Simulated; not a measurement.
# Si7GaLi8, r2SCAN: a self-consistent calculation at fixed positions

Program: an electronic-structure code (development build), plane waves with its own PAW datasets. The cell is a crystal's, with a point defect. It was generated, and needn't be a real material.

## Input

Lengths are in Å, energies in eV and positions fractional. Keys for the starting density, mixing and convergence are left out.

```yaml
crystal:
  lattice:
    - [-0.000493, -0.000353, 5.785195]
    - [4.702155, -4.710667, 2.892484]
    - [4.700368, 4.708387, -2.893287]
  atoms:
    - { symbol: Si, position: [0.532288, 0.157905, 0.057315] }
    - { symbol: Si, position: [0.22661, 0.43587, 0.163101] }
    - { symbol: Si, position: [0.151139, 0.332307, 0.443046] }
    - { symbol: Si, position: [0.983821, 0.061139, 0.328676] }
    - { symbol: Ga, position: [0.469337, 0.844373, 0.947661] }
    - { symbol: Si, position: [0.791413, 0.565263, 0.84276] }
    - { symbol: Si, position: [0.84925, 0.665588, 0.550807] }
    - { symbol: Si, position: [0.020042, 0.926247, 0.654024] }
    - { symbol: Li, position: [0.949582, 0.198397, 0.970445] }
    - { symbol: Li, position: [0.645314, 0.529586, 0.201876] }
    - { symbol: Li, position: [0.687493, 0.306254, 0.547693] }
    - { symbol: Li, position: [0.46813, 0.960136, 0.298331] }
    - { symbol: Li, position: [0.065032, 0.802599, 0.025013] }
    - { symbol: Li, position: [0.342449, 0.469712, 0.804577] }
    - { symbol: Li, position: [0.332025, 0.693377, 0.471824] }
    - { symbol: Li, position: [0.530849, 0.034392, 0.687509] }
kpoints:
  mp_grid: { grid: [4, 3, 3], shift: [0.5, 0.0, 0.0] }
magnetization:
  spin_polarized: false
scf:
  occupations: { method: fermi_dirac }
  lower_state_search: "off"
hamiltonian:
  pseudopotentials: { kind: paw }
  xc: r2scan
basis:
  ecutwfc: 500
```

## Result

- Free energy: -9907.8287 eV per cell, -619.2393 eV per atom (its zero depends on the PAW datasets)
- Energy extrapolated to zero smearing: -9907.7710 eV per cell
- Valence electrons: 65
- k-points at the start of the run: 18
- Spin: not polarised

Electrons near each atom are the smooth valence density's integral over a sphere (radii in Å: Si 1.40, Ga 1.40, Li 1.40). The spheres may overlap, only waves up to 11 Å⁻¹ are summed, and the values aren't ionic charges.

| Atom | Electrons |
|---|---|
| Si 1 | 3.43 |
| Si 2 | 3.35 |
| Si 3 | 3.33 |
| Si 4 | 3.33 |
| Ga 5 | 12.28 |
| Si 6 | 3.31 |
| Si 7 | 3.37 |
| Si 8 | 3.36 |
| Li 9 | 2.73 |
| Li 10 | 2.79 |
| Li 11 | 2.72 |
| Li 12 | 2.82 |
| Li 13 | 2.77 |
| Li 14 | 2.74 |
| Li 15 | 2.77 |
| Li 16 | 2.76 |

Long-wave Fourier components of the smooth valence density, as its integral over the cell times exp(-iG·r), in electrons:

| h k l | d, Å | Re | Im |
|---|---|---|---|
| 0 1 0 | 6.656 | 5.03 | 7.59 |
| 0 0 1 | 6.653 | 8.37 | 2.67 |
| 1 1 -1 | 4.930 | -4.52 | -6.23 |
| 1 0 0 | 4.929 | -9.58 | -1.95 |
| 1 0 -1 | 4.928 | -7.70 | 0.50 |
| 1 1 0 | 4.927 | -2.94 | -8.10 |
| 0 1 -1 | 4.709 | 9.38 | 5.22 |
| 0 1 1 | 4.701 | 0.08 | 7.86 |
| 1 2 -1 | 3.405 | 0.77 | -8.23 |
| 1 -1 0 | 3.405 | -7.59 | 5.96 |
| 1 1 -2 | 3.404 | -8.90 | -3.70 |
| 1 0 1 | 3.404 | -8.51 | -4.10 |
| 1 -1 -1 | 3.403 | -4.62 | 7.86 |
| 1 2 0 | 3.402 | 5.12 | -6.88 |

This state isn't known to be the ground state.
